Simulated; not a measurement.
# Mn2Cl4, r2SCAN: a self-consistent calculation at fixed positions

Program: an electronic-structure code (development build), plane waves with its own PAW datasets. The cell is a known structure type with other elements put in, at an estimated volume. It was generated, and needn't be a real material.

## Input

Lengths are in Å, energies in eV and positions fractional. Keys for the starting density, mixing and convergence are left out.

```yaml
crystal:
  lattice:
    - [5.88640665, 0.0, 0.0]
    - [0.0, 5.88640665, 0.0]
    - [0.0, 0.0, 3.86943928]
  atoms:
    - { symbol: Mn, position: [0.0, 0.0, 0.0], spin: 5.0 }
    - { symbol: Mn, position: [0.5, 0.5, 0.5], spin: -5.0 }
    - { symbol: Cl, position: [0.304, 0.304, 0.0] }
    - { symbol: Cl, position: [0.696, 0.696, 0.0] }
    - { symbol: Cl, position: [0.804, 0.196, 0.5] }
    - { symbol: Cl, position: [0.196, 0.804, 0.5] }
kpoints:
  mp_grid: { grid: [3, 3, 5], shift: [0.0, 0.0, 0.5] }
magnetization:
  spin_polarized: true
scf:
  occupations: { method: fermi_dirac }
hamiltonian:
  pseudopotentials: { kind: paw }
  xc: r2scan
basis:
  ecutwfc: 500
```

## Result

- Free energy: -12151.6823 eV per cell, -2025.2804 eV per atom (its zero depends on the PAW datasets)
- Energy extrapolated to zero smearing: -12151.6823 eV per cell
- Valence electrons: 58
- k-points at the start of the run: 12
- Spin: collinear
- Total spin moment of the cell: about 0.0 μB

Electrons near each atom are the smooth valence density's integral over a sphere (radii in Å: Mn 1.40, Cl 1.28). The spheres may overlap, only waves up to 11 Å⁻¹ are summed, and the values aren't ionic charges. The spin moments are the program's own, from other spheres that don't overlap.

| Atom | Electrons | Spin moment, μB |
|---|---|---|
| Mn 1 | 13.84 | 4.43 |
| Mn 2 | 13.84 | -4.43 |
| Cl 3 | 6.29 | -0.03 |
| Cl 4 | 6.29 | -0.03 |
| Cl 5 | 6.29 | 0.03 |
| Cl 6 | 6.29 | 0.03 |

Long-wave Fourier components of the smooth valence density, as its integral over the cell times exp(-iG·r), in electrons:

| h k l | d, Å | Re | Im |
|---|---|---|---|
| 1 1 0 | 4.162 | 25.9 | 0.00 |
| 1 -1 0 | 4.162 | 25.9 | 0.00 |
| 0 1 1 | 3.233 | 16.2 | 0.00 |
| 0 1 -1 | 3.233 | 16.2 | 0.00 |
| 1 0 1 | 3.233 | 16.2 | 0.00 |
| 1 0 -1 | 3.233 | 16.2 | 0.00 |
| 0 2 0 | 2.943 | 9.80 | 0.00 |
| 2 0 0 | 2.943 | 9.80 | 0.00 |
| 1 1 1 | 2.834 | -11.5 | 0.00 |
| 1 1 -1 | 2.834 | -11.5 | 0.00 |
| 1 -1 1 | 2.834 | 11.5 | 0.00 |
| 1 -1 -1 | 2.834 | 11.5 | 0.00 |
| 1 2 0 | 2.632 | 6.75 | 0.00 |
| 1 -2 0 | 2.632 | -6.75 | 0.00 |

This state isn't known to be the ground state.
